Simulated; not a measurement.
# SnLiMgPd, PBEsol: a self-consistent calculation at fixed positions

Program: an electronic-structure code (development build), plane waves with its own PAW datasets. The cell is strained, with displaced atoms. It was generated, and needn't be a real material.

## Input

Lengths are in Å, energies in eV and positions fractional. Keys for the starting density, mixing and convergence are left out.

```yaml
crystal:
  lattice:
    - [0.066821, 3.152209, 3.263171]
    - [3.163134, -0.045423, 3.375414]
    - [3.003702, 3.105021, 0.114009]
  atoms:
    - { symbol: Sn, position: [0.976051, 0.049027, 0.976801] }
    - { symbol: Li, position: [0.732694, 0.743905, 0.752968] }
    - { symbol: Mg, position: [0.519872, 0.503667, 0.488953] }
    - { symbol: Pd, position: [0.218716, 0.283398, 0.265109] }
kpoints:
  mp_grid: { grid: [5, 5, 5], shift: [0.0, 0.5, 0.5] }
magnetization:
  spin_polarized: false
scf:
  occupations: { method: fermi_dirac, width: 0.0287 }
  lower_state_search: "off"
hamiltonian:
  pseudopotentials: { kind: paw }
  xc: pbesol
basis:
  ecutwfc: 420
```

## Result

- Free energy: -14973.4576 eV per cell, -3743.3644 eV per atom (its zero depends on the PAW datasets)
- Energy extrapolated to zero smearing: -14973.4553 eV per cell
- Valence electrons: 45
- k-points at the start of the run: 63
- Spin: not polarised

Electrons near each atom are the smooth valence density's integral over a sphere (radii in Å: Sn 1.40, Li 1.40, Mg 1.40, Pd 1.40). The spheres may overlap, only waves up to 11 Å⁻¹ are summed, and the values aren't ionic charges.

| Atom | Electrons |
|---|---|
| Sn 1 | 12.50 |
| Li 2 | 3.01 |
| Mg 3 | 9.18 |
| Pd 4 | 17.54 |

Long-wave Fourier components of the smooth valence density, as the integral over the cell of the density times exp(-iG·r), in electrons:

| h k l | d, Å | Re | Im |
|---|---|---|---|
| 0 1 0 | 3.761 | -1.49 | -13.9 |
| 1 1 1 | 3.686 | 3.59 | 11.8 |
| 1 0 0 | 3.587 | 4.06 | -8.52 |
| 0 0 1 | 3.513 | 0.36 | -10.1 |
| 1 1 0 | 3.256 | 1.56 | -2.60 |
| 1 0 1 | 3.150 | 1.42 | 0.66 |
| 0 1 1 | 3.043 | 2.17 | 2.51 |
| 1 2 1 | 2.307 | 22.1 | -5.10 |
| 2 1 1 | 2.267 | 22.3 | 0.74 |
| 0 1 -1 | 2.261 | 21.8 | -4.11 |
| 1 -1 0 | 2.222 | 20.7 | 5.45 |
| 1 1 2 | 2.157 | 21.2 | -0.78 |
| 1 0 -1 | 2.148 | 20.8 | 1.40 |
| 1 2 0 | 1.991 | 0.81 | 4.28 |

This state isn't known to be the ground state.
